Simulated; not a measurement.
# Pd3Cu3Nd3, a composed functional: a self-consistent calculation at fixed positions

Program: an electronic-structure code (development build), plane waves with its own PAW datasets. The cell is a known structure type with other elements put in, at an estimated volume. It was generated, and needn't be a real material.

## Input

Lengths are in Å, energies in eV and positions fractional. Keys for the starting density, mixing and convergence are left out.

```yaml
crystal:
  lattice:
    - [3.614065, 6.259743, 0.0]
    - [-3.614065, 6.259743, 0.0]
    - [0.0, 0.0, 3.611289]
  atoms:
    - { symbol: Pd, position: [0.0, 0.0, 0.5] }
    - { symbol: Cu, position: [0.245, 0.755, 0.0] }
    - { symbol: Cu, position: [0.755, 0.0, 0.0] }
    - { symbol: Cu, position: [0.0, 0.245, 0.0] }
    - { symbol: Nd, position: [0.585, 0.415, 0.5] }
    - { symbol: Nd, position: [0.415, 0.0, 0.5] }
    - { symbol: Nd, position: [0.0, 0.585, 0.5] }
    - { symbol: Pd, position: [0.3333, 0.3334, 0.0] }
    - { symbol: Pd, position: [0.6667, 0.6666, 0.0] }
kpoints:
  mp_grid: { grid: [3, 3, 5], shift: [0.0, 0.0, 0.0] }
magnetization:
  spin_polarized: false
scf:
  occupations: { method: fermi_dirac, width: 0.0876 }
hamiltonian:
  pseudopotentials: { kind: paw }
  xc: { exchange: r2scan, correlation: pbesol }
basis:
  ecutwfc: 500
```

## Result

- Free energy: -62952.1535 eV per cell, -6994.6837 eV per atom (its zero depends on the PAW datasets)
- Energy extrapolated to zero smearing: -62951.7087 eV per cell
- Valence electrons: 153
- k-points at the start of the run: 23 (the crystal's symmetry wasn't imposed)
- Spin: not polarised

Electrons near each atom are the smooth valence density's integral over a sphere (radii in Å: Pd 1.40, Cu 1.40, Nd 1.40). The spheres may overlap, only waves up to 11 Å⁻¹ are summed, and the values aren't ionic charges.

| Atom | Electrons |
|---|---|
| Pd 1 | 17.55 |
| Cu 2 | 18.64 |
| Cu 3 | 18.64 |
| Cu 4 | 18.64 |
| Nd 5 | 11.71 |
| Nd 6 | 11.71 |
| Nd 7 | 11.71 |
| Pd 8 | 17.60 |
| Pd 9 | 17.60 |

Long-wave Fourier components of the smooth valence density, as its integral over the cell times exp(-iG·r), in electrons:

| h k l | d, Å | Re | Im |
|---|---|---|---|
| 1 0 0 | 6.260 | 10.7 | 0.00 |
| 0 1 0 | 6.260 | 10.6 | 0.00 |
| 1 1 0 | 6.260 | 10.7 | 0.00 |
| 1 -1 0 | 3.614 | 15.1 | 15.3 |
| 2 1 0 | 3.614 | 15.1 | -15.3 |
| 1 2 0 | 3.614 | 15.1 | 15.3 |
| 0 0 1 | 3.611 | 36.4 | 0.00 |
| 2 0 0 | 3.130 | -1.28 | 0.00 |
| 0 2 0 | 3.130 | -1.26 | 0.00 |
| 2 2 0 | 3.130 | -1.28 | 0.00 |
| 0 1 1 | 3.128 | -3.45 | 0.01 |
| 0 1 -1 | 3.128 | -3.45 | -0.01 |
| 1 0 1 | 3.128 | -3.44 | 0.00 |
| 1 0 -1 | 3.128 | -3.44 | 0.00 |

This state isn't known to be the ground state.
